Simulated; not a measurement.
# F6CoSn, PBE +U: a self-consistent calculation at fixed positions

Program: an electronic-structure code (development build), plane waves with its own PAW datasets. The cell is a known structure type with other elements put in, at an estimated volume. It was generated, and needn't be a real material.

## Input

Lengths are in Å, energies in eV and positions fractional. Keys for the starting density, mixing and convergence are left out.

```yaml
crystal:
  lattice:
    - [5.280228, 0.0, 0.0]
    - [-2.640114, 1.524273, 4.696768]
    - [2.640114, -4.572818, 0.0]
  atoms:
    - { symbol: F, position: [0.421, 0.249, 0.019] }
    - { symbol: F, position: [0.019, 0.249, 0.809] }
    - { symbol: F, position: [0.809, 0.249, 0.421] }
    - { symbol: F, position: [0.579, 0.751, 0.981] }
    - { symbol: F, position: [0.981, 0.751, 0.191] }
    - { symbol: F, position: [0.191, 0.751, 0.579] }
    - { symbol: Co, position: [0.5, 0.5, 0.5], spin: 3.0 }
    - { symbol: Sn, position: [0.0, 0.0, 0.0] }
kpoints:
  mp_grid: { grid: [4, 4, 4], shift: [0.0, 0.0, 0.0] }
magnetization:
  spin_polarized: true
scf:
  occupations: { method: gaussian, width: 0.0116 }
hamiltonian:
  pseudopotentials: { kind: paw }
  xc: pbe
  hubbard:
    sites: [{ species: Co, l: d, u_eff: 2.59 }]
    projectors: all-electron-ortho-atomic
basis:
  ecutwfc: 420
```

## Result

- Free energy: -15999.1027 eV per cell, -1999.8878 eV per atom (its zero depends on the PAW datasets)
- Energy extrapolated to zero smearing: -15999.1027 eV per cell
- Valence electrons: 73
- k-points at the start of the run: 14
- Spin: collinear
- Total spin moment of the cell: about 3.0 μB

Electrons near each atom are the smooth valence density's integral over a sphere (radii in Å: F 0.96, Co 1.39, Sn 1.40). The spheres may overlap, only waves up to 11 Å⁻¹ are summed, and the values aren't ionic charges. The spin moments are the program's own, from other spheres that don't overlap.

| Atom | Electrons | Spin moment, μB |
|---|---|---|
| F 1 | 6.68 | 0.02 |
| F 2 | 6.68 | 0.02 |
| F 3 | 6.68 | 0.02 |
| F 4 | 6.68 | 0.02 |
| F 5 | 6.68 | 0.02 |
| F 6 | 6.68 | 0.02 |
| Co 7 | 15.34 | 2.76 |
| Sn 8 | 12.68 | 0.00 |

Eigenvalues of the Hubbard occupation matrices (spin up; spin down):

- Co 7 3d: 1.00 1.00 1.00 1.00 1.00; 0.02 0.07 0.07 1.00 1.00

Long-wave Fourier components of the smooth valence density, as its integral over the cell times exp(-iG·r), in electrons:

| h k l | d, Å | Re | Im |
|---|---|---|---|
| 0 1 0 | 4.697 | -3.63 | 0.00 |
| 0 0 1 | 4.349 | 2.07 | 0.00 |
| 1 0 0 | 4.349 | 2.07 | 0.00 |
| 1 -1 1 | 4.349 | 2.07 | 0.00 |
| 0 1 -1 | 3.836 | 18.8 | 0.00 |
| 1 0 1 | 3.836 | 18.8 | 0.00 |
| 1 -1 0 | 3.836 | 18.8 | 0.00 |
| 0 1 1 | 2.791 | 23.0 | 0.00 |
| 1 1 0 | 2.791 | 23.0 | 0.00 |
| 1 -2 1 | 2.791 | 23.0 | 0.00 |
| 1 -1 2 | 2.640 | 5.26 | 0.00 |
| 1 0 -1 | 2.640 | 5.26 | 0.00 |
| 2 -1 1 | 2.640 | 5.26 | 0.00 |
| 0 2 -1 | 2.399 | -8.98 | 0.00 |

This state isn't known to be the ground state.
